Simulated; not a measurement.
# Ge4Ru4Lu4, r2SCAN: a self-consistent calculation at fixed positions

Program: an electronic-structure code (development build), plane waves with its own PAW datasets. The cell is a known structure type with other elements put in, then strained and with its atoms displaced. It was generated, and needn't be a real material.

## Input

Lengths are in Å, energies in eV and positions fractional. Keys for the starting density, mixing and convergence are left out.

```yaml
crystal:
  lattice:
    - [6.752026, 0.006862, 0.001864]
    - [0.004295, 4.225829, 0.001898]
    - [0.002073, 0.003373, 7.380347]
  atoms:
    - { symbol: Ge, position: [0.786381, 0.266897, 0.572331] }
    - { symbol: Ge, position: [0.715163, 0.754761, 0.089095] }
    - { symbol: Ge, position: [0.278311, 0.200809, 0.915458] }
    - { symbol: Ge, position: [0.187972, 0.718049, 0.396502] }
    - { symbol: Ru, position: [0.132045, 0.278518, 0.555198] }
    - { symbol: Ru, position: [0.341358, 0.794255, 0.061272] }
    - { symbol: Ru, position: [0.628923, 0.222908, 0.922083] }
    - { symbol: Ru, position: [0.842658, 0.78884, 0.448012] }
    - { symbol: Lu, position: [0.52417, 0.242044, 0.300949] }
    - { symbol: Lu, position: [0.969426, 0.754668, 0.776256] }
    - { symbol: Lu, position: [0.971523, 0.230544, 0.204074] }
    - { symbol: Lu, position: [0.468456, 0.792209, 0.715083] }
kpoints:
  mp_grid: { grid: [3, 4, 3], shift: [0.0, 0.0, 0.0] }
magnetization:
  spin_polarized: false
scf:
  occupations: { method: fermi_dirac }
  lower_state_search: "off"
hamiltonian:
  pseudopotentials: { kind: paw }
  xc: r2scan
basis:
  ecutwfc: 500
```

## Result

- Free energy: -99754.6593 eV per cell, -8312.8883 eV per atom (its zero depends on the PAW datasets)
- Energy extrapolated to zero smearing: -99754.5431 eV per cell
- Valence electrons: 220
- k-points at the start of the run: 19
- Spin: not polarised

Electrons near each atom are the smooth valence density's integral over a sphere (radii in Å: Ge 1.40, Ru 1.40, Lu 1.40). The spheres may overlap, only waves up to 11 Å⁻¹ are summed, and the values aren't ionic charges.

| Atom | Electrons |
|---|---|
| Ge 1 | 13.77 |
| Ge 2 | 13.39 |
| Ge 3 | 13.86 |
| Ge 4 | 13.55 |
| Ru 5 | 15.53 |
| Ru 6 | 15.62 |
| Ru 7 | 15.47 |
| Ru 8 | 15.68 |
| Lu 9 | 22.99 |
| Lu 10 | 23.07 |
| Lu 11 | 23.04 |
| Lu 12 | 23.12 |

Long-wave Fourier components of the smooth valence density, as its integral over the cell times exp(-iG·r), in electrons:

| h k l | d, Å | Re | Im |
|---|---|---|---|
| 0 0 1 | 7.380 | -2.88 | 0.47 |
| 1 0 0 | 6.752 | 2.56 | 7.67 |
| 1 0 1 | 4.983 | -14.3 | -5.46 |
| 1 0 -1 | 4.980 | -24.9 | -1.38 |
| 0 1 0 | 4.226 | 16.1 | -0.59 |
| 0 0 2 | 3.690 | -14.9 | 1.82 |
| 0 1 1 | 3.669 | -25.1 | 4.29 |
| 0 1 -1 | 3.666 | 43.5 | -1.14 |
| 1 1 0 | 3.585 | -1.98 | 2.44 |
| 1 -1 0 | 3.579 | -13.1 | -2.00 |
| 2 0 0 | 3.376 | 22.7 | 9.67 |
| 1 0 2 | 3.239 | 10.6 | -10.8 |
| 1 0 -2 | 3.237 | -8.25 | 4.86 |
| 1 1 1 | 3.226 | -2.42 | -21.8 |

This state isn't known to be the ground state.
